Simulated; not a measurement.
# SnSe4Cu2Ta, LDA with spin-orbit coupling: a self-consistent calculation at fixed positions

Program: an electronic-structure code (development build), plane waves with its own PAW datasets. The cell is a known structure type with other elements put in, at an estimated volume. It was generated, and needn't be a real material.

## Input

Lengths are in Å, energies in eV and positions fractional. Keys for the starting density, mixing and convergence are left out.

```yaml
crystal:
  lattice:
    - [0.0, 5.682963, 0.0]
    - [5.682963, 0.0, 0.0]
    - [2.841481, 2.841481, -5.566112]
  atoms:
    - { symbol: Sn, position: [0.5, 0.5, 0.0] }
    - { symbol: Se, position: [0.3973, 0.3973, 0.7236] }
    - { symbol: Se, position: [0.6027, 0.1209, 0.2764] }
    - { symbol: Se, position: [0.8791, 0.8791, 0.7236] }
    - { symbol: Se, position: [0.1209, 0.6027, 0.2764] }
    - { symbol: Cu, position: [0.75, 0.25, 0.5] }
    - { symbol: Cu, position: [0.25, 0.75, 0.5] }
    - { symbol: Ta, position: [0.0, 0.0, 0.0] }
kpoints:
  mp_grid: { grid: [4, 4, 3], shift: [0.0, 0.0, 0.0] }
magnetization:
  noncollinear: true
  spin_orbit: true
scf:
  occupations: { method: fermi_dirac }
hamiltonian:
  pseudopotentials: { kind: paw_fr }
  xc: lda
basis:
  ecutwfc: 420
```

## Result

- Free energy: -50231.4719 eV per cell, -6278.9340 eV per atom (its zero depends on the PAW datasets)
- Energy extrapolated to zero smearing: -50231.3762 eV per cell
- Valence electrons: 129
- k-points at the start of the run: 17
- Spin: spinor wavefunctions, with every site's spin moment under 0.01 μB

Electrons near each atom are the smooth valence density's integral over a sphere (radii in Å: Sn 1.40, Se 1.40, Cu 1.40, Ta 1.40). The spheres may overlap, only waves up to 11 Å⁻¹ are summed, and the values aren't ionic charges.

| Atom | Electrons |
|---|---|
| Sn 1 | 12.54 |
| Se 2 | 15.23 |
| Se 3 | 15.23 |
| Se 4 | 15.24 |
| Se 5 | 15.23 |
| Cu 6 | 18.72 |
| Cu 7 | 18.72 |
| Ta 8 | 11.08 |

Long-wave Fourier components of the smooth valence density, as its integral over the cell times exp(-iG·r), in electrons:

| h k l | d, Å | Re | Im |
|---|---|---|---|
| 0 0 1 | 5.566 | -22.2 | 0.00 |
| 0 1 0 | 5.062 | -3.25 | 0.00 |
| 0 1 1 | 5.062 | -3.25 | 0.00 |
| 1 0 0 | 5.062 | -3.25 | 0.00 |
| 1 0 1 | 5.062 | -3.25 | 0.00 |
| 1 1 1 | 4.019 | -13.7 | 0.00 |
| 1 -1 0 | 4.019 | -13.7 | 0.00 |
| 1 1 2 | 3.258 | 46.0 | -45.1 |
| 1 -1 1 | 3.258 | 46.0 | 45.1 |
| 1 -1 -1 | 3.258 | 46.0 | -45.1 |
| 1 1 0 | 3.258 | 45.9 | 45.1 |
| 0 1 2 | 3.107 | 0.58 | 0.00 |
| 0 1 -1 | 3.107 | 0.58 | 0.00 |
| 1 0 2 | 3.107 | 0.58 | 0.00 |

This state isn't known to be the ground state.
